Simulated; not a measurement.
# Gd2CuO4C, a composed functional: a self-consistent calculation at fixed positions

Program: an electronic-structure code (development build), plane waves with its own PAW datasets. The cell is a crystal's, with a point defect. It was generated, and needn't be a real material.

## Input

Lengths are in Å, energies in eV and positions fractional. Keys for the starting density, mixing and convergence are left out.

```yaml
crystal:
  lattice:
    - [0.002533, 4.001715, 0.000581]
    - [4.001682, 0.002533, 0.003324]
    - [1.997066, 2.001242, -6.07423]
  atoms:
    - { symbol: Gd, position: [0.357996, 0.356161, 0.299608] }
    - { symbol: Gd, position: [0.642474, 0.644787, 0.703691] }
    - { symbol: Cu, position: [0.000443, 0.007997, 0.991648] }
    - { symbol: O, position: [0.757538, 0.260191, 0.492267] }
    - { symbol: O, position: [0.248605, 0.746186, 0.50219] }
    - { symbol: O, position: [0.496046, 0.991829, 0.002726] }
    - { symbol: O, position: [0.985796, 0.500755, 0.006052] }
    - { symbol: C, position: [0.82006, 0.723519, 0.321172] }
kpoints:
  mp_grid: { grid: [5, 5, 3], shift: [0.0, 0.0, 0.0] }
magnetization:
  spin_polarized: false
scf:
  occupations: { method: fermi_dirac }
  lower_state_search: "off"
hamiltonian:
  pseudopotentials: { kind: paw }
  xc: { exchange: { rpbe: 0.42, pbe: 0.58 }, correlation: pbe }
total_charge: -2
basis:
  ecutwfc: 420
```

## Result

- Free energy: -27784.9208 eV per cell, -3473.1151 eV per atom (its zero depends on the PAW datasets)
- Energy extrapolated to zero smearing: -27784.2399 eV per cell
- Valence electrons: 85
- k-points at the start of the run: 38
- Spin: not polarised

Electrons near each atom are the smooth valence density's integral over a sphere (radii in Å: Gd 1.40, Cu 1.40, O 0.95, C 1.06). The spheres may overlap, only waves up to 11 Å⁻¹ are summed, and the values aren't ionic charges.

| Atom | Electrons |
|---|---|
| Gd 1 | 16.20 |
| Gd 2 | 16.21 |
| Cu 3 | 19.28 |
| O 4 | 5.74 |
| O 5 | 5.74 |
| O 6 | 5.70 |
| O 7 | 5.70 |
| C 8 | 3.65 |

Long-wave Fourier components of the smooth valence density, as its integral over the cell times exp(-iG·r), in electrons:

| h k l | d, Å | Re | Im |
|---|---|---|---|
| 0 0 1 | 6.076 | 6.93 | -2.73 |
| 0 1 0 | 3.803 | -0.56 | 2.58 |
| 1 0 0 | 3.801 | 1.63 | 2.88 |
| 1 0 1 | 3.801 | 3.69 | -1.02 |
| 0 1 1 | 3.799 | 4.54 | -0.32 |
| 0 0 2 | 3.038 | 13.5 | 3.58 |
| 0 1 -1 | 2.849 | 31.8 | -2.58 |
| 1 0 -1 | 2.847 | 30.3 | -0.23 |
| 1 0 2 | 2.846 | 31.1 | 0.58 |
| 0 1 2 | 2.845 | 32.3 | -0.80 |
| 1 1 1 | 2.831 | 18.4 | 1.00 |
| 1 -1 0 | 2.828 | 18.8 | -0.81 |
| 1 1 0 | 2.568 | 7.42 | -1.08 |
| 1 1 2 | 2.565 | 7.43 | -1.10 |

This state isn't known to be the ground state.
